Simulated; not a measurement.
# Pd3Tb, PBE: a self-consistent calculation at fixed positions

Program: an electronic-structure code (development build), plane waves with its own PAW datasets. The cell is strained, with displaced atoms. It was generated, and needn't be a real material.

## Input

Lengths are in Å, energies in eV and positions fractional. Keys for the starting density, mixing and convergence are left out.

```yaml
crystal:
  lattice:
    - [4.156018, -0.000233, -0.000155]
    - [-0.000233, 4.157455, -0.000946]
    - [-0.000155, -0.000946, 4.158909]
  atoms:
    - { symbol: Pd, position: [0.997804, 0.499572, 0.522208] }
    - { symbol: Pd, position: [0.494191, 0.996281, 0.508216] }
    - { symbol: Pd, position: [0.49664, 0.49804, 0.996175] }
    - { symbol: Tb, position: [0.961606, 0.982869, 0.992728] }
kpoints:
  mp_grid: { grid: [4, 4, 4], shift: [0.0, 0.0, 0.0] }
magnetization:
  spin_polarized: false
scf:
  occupations: { method: fermi_dirac, width: 0.1127 }
  lower_state_search: "off"
hamiltonian:
  pseudopotentials: { kind: paw }
  xc: pbe
basis:
  ecutwfc: 420
```

## Result

- Free energy: -30860.1535 eV per cell, -7715.0384 eV per atom (its zero depends on the PAW datasets)
- Energy extrapolated to zero smearing: -30859.6297 eV per cell
- Valence electrons: 73
- k-points at the start of the run: 36
- Spin: not polarised

Electrons near each atom are the smooth valence density's integral over a sphere (radii in Å: Pd 1.40, Tb 1.40). The spheres may overlap, only waves up to 11 Å⁻¹ are summed, and the values aren't ionic charges.

| Atom | Electrons |
|---|---|
| Pd 1 | 17.27 |
| Pd 2 | 17.27 |
| Pd 3 | 17.27 |
| Tb 4 | 16.99 |

Long-wave Fourier components of the smooth valence density, as its integral over the cell times exp(-iG·r), in electrons:

| h k l | d, Å | Re | Im |
|---|---|---|---|
| 0 0 1 | 4.159 | 0.14 | 3.72 |
| 0 1 0 | 4.157 | -0.08 | 1.66 |
| 1 0 0 | 4.156 | -0.40 | 2.80 |
| 0 1 -1 | 2.941 | -0.13 | 1.61 |
| 1 0 -1 | 2.940 | -0.15 | 1.51 |
| 1 0 1 | 2.940 | -0.40 | 4.00 |
| 0 1 1 | 2.940 | -0.26 | 0.10 |
| 1 -1 0 | 2.939 | -0.13 | 1.35 |
| 1 1 0 | 2.939 | -0.71 | 3.43 |
| 1 -1 1 | 2.401 | 37.5 | 0.42 |
| 1 1 -1 | 2.401 | 37.1 | 5.43 |
| 1 -1 -1 | 2.400 | 37.5 | 2.71 |
| 1 1 1 | 2.400 | 36.9 | 3.09 |
| 0 0 2 | 2.079 | 31.2 | -1.86 |

This state isn't known to be the ground state.
